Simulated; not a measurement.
# MnS4Ti2Ge, PBE with spin-orbit coupling: a self-consistent calculation at fixed positions

Program: an electronic-structure code (development build), plane waves with its own PAW datasets. The cell is a known structure type with other elements put in, at an estimated volume. It was generated, and needn't be a real material.

## Input

Lengths are in Å, energies in eV and positions fractional. Keys for the starting density, mixing and convergence are left out.

```yaml
crystal:
  lattice:
    - [0.0, 5.32833, 0.0]
    - [5.32833, 0.0, 0.0]
    - [2.664165, 2.664165, -5.267709]
  atoms:
    - { symbol: Mn, position: [0.0, 0.0, 0.0], spin: 4.5, spin_axis: [0.0, 1.0, 0.0] }
    - { symbol: S, position: [0.387, 0.387, 0.736] }
    - { symbol: S, position: [0.613, 0.123, 0.264] }
    - { symbol: S, position: [0.877, 0.877, 0.736] }
    - { symbol: S, position: [0.123, 0.613, 0.264] }
    - { symbol: Ti, position: [0.75, 0.25, 0.5], spin: 1, spin_axis: [0.0, 1.0, 0.0] }
    - { symbol: Ti, position: [0.25, 0.75, 0.5], spin: 1, spin_axis: [0.0, 1.0, 0.0] }
    - { symbol: Ge, position: [0.5, 0.5, 0.0] }
kpoints:
  mp_grid: { grid: [4, 4, 4], shift: [0.0, 0.0, 0.5] }
magnetization:
  noncollinear: true
  spin_orbit: true
scf:
  occupations: { method: fermi_dirac }
hamiltonian:
  pseudopotentials: { kind: paw_fr }
  xc: pbe
basis:
  ecutwfc: 420
```

## Result

- Free energy: -16805.6550 eV per cell, -2100.7069 eV per atom (its zero depends on the PAW datasets)
- Energy extrapolated to zero smearing: -16805.5508 eV per cell
- Valence electrons: 77
- k-points at the start of the run: 26
- Spin: spinor wavefunctions
- Total spin moment of the cell: about (0.0, 1.9, 0.0) μB

Electrons near each atom are the smooth valence density's integral over a sphere (radii in Å: Mn 1.40, S 1.32, Ti 1.40, Ge 1.40). The spheres may overlap, only waves up to 11 Å⁻¹ are summed, and the values aren't ionic charges. The spin moments are the program's own, under a smooth weight round each atom that overlaps its neighbours', so an atom can show some of a neighbour's spin and they needn't add up to the total.

| Atom | Electrons | Spin moment (x, y, z), μB |
|---|---|---|
| Mn 1 | 14.36 | 0.00, 3.24, 0.00 |
| S 2 | 5.68 | 0.00, 0.00, 0.00 |
| S 3 | 5.68 | 0.00, 0.00, 0.00 |
| S 4 | 5.68 | 0.00, 0.00, 0.00 |
| S 5 | 5.68 | 0.00, 0.00, 0.00 |
| Ti 6 | 11.43 | 0.00, -0.57, 0.00 |
| Ti 7 | 11.43 | 0.00, -0.57, 0.00 |
| Ge 8 | 13.19 | 0.00, -0.04, 0.00 |

Long-wave Fourier components of the smooth valence density, as its integral over the cell times exp(-iG·r), in electrons:

| h k l | d, Å | Re | Im |
|---|---|---|---|
| 0 0 1 | 5.268 | 3.57 | 0.00 |
| 0 1 0 | 4.755 | 0.64 | 0.00 |
| 1 0 0 | 4.755 | 0.64 | 0.00 |
| 0 1 1 | 4.755 | 0.64 | 0.00 |
| 1 0 1 | 4.755 | 0.64 | 0.00 |
| 1 1 1 | 3.768 | 5.34 | 0.00 |
| 1 -1 0 | 3.768 | 5.34 | 0.00 |
| 1 1 0 | 3.064 | 35.1 | 10.9 |
| 1 1 2 | 3.064 | 35.1 | -10.9 |
| 1 -1 1 | 3.064 | 35.1 | 10.9 |
| 1 -1 -1 | 3.064 | 35.1 | -10.9 |
| 0 1 2 | 2.932 | 1.03 | 0.00 |
| 0 1 -1 | 2.932 | 1.03 | 0.00 |
| 1 0 2 | 2.932 | 1.03 | 0.00 |

This state isn't known to be the ground state.
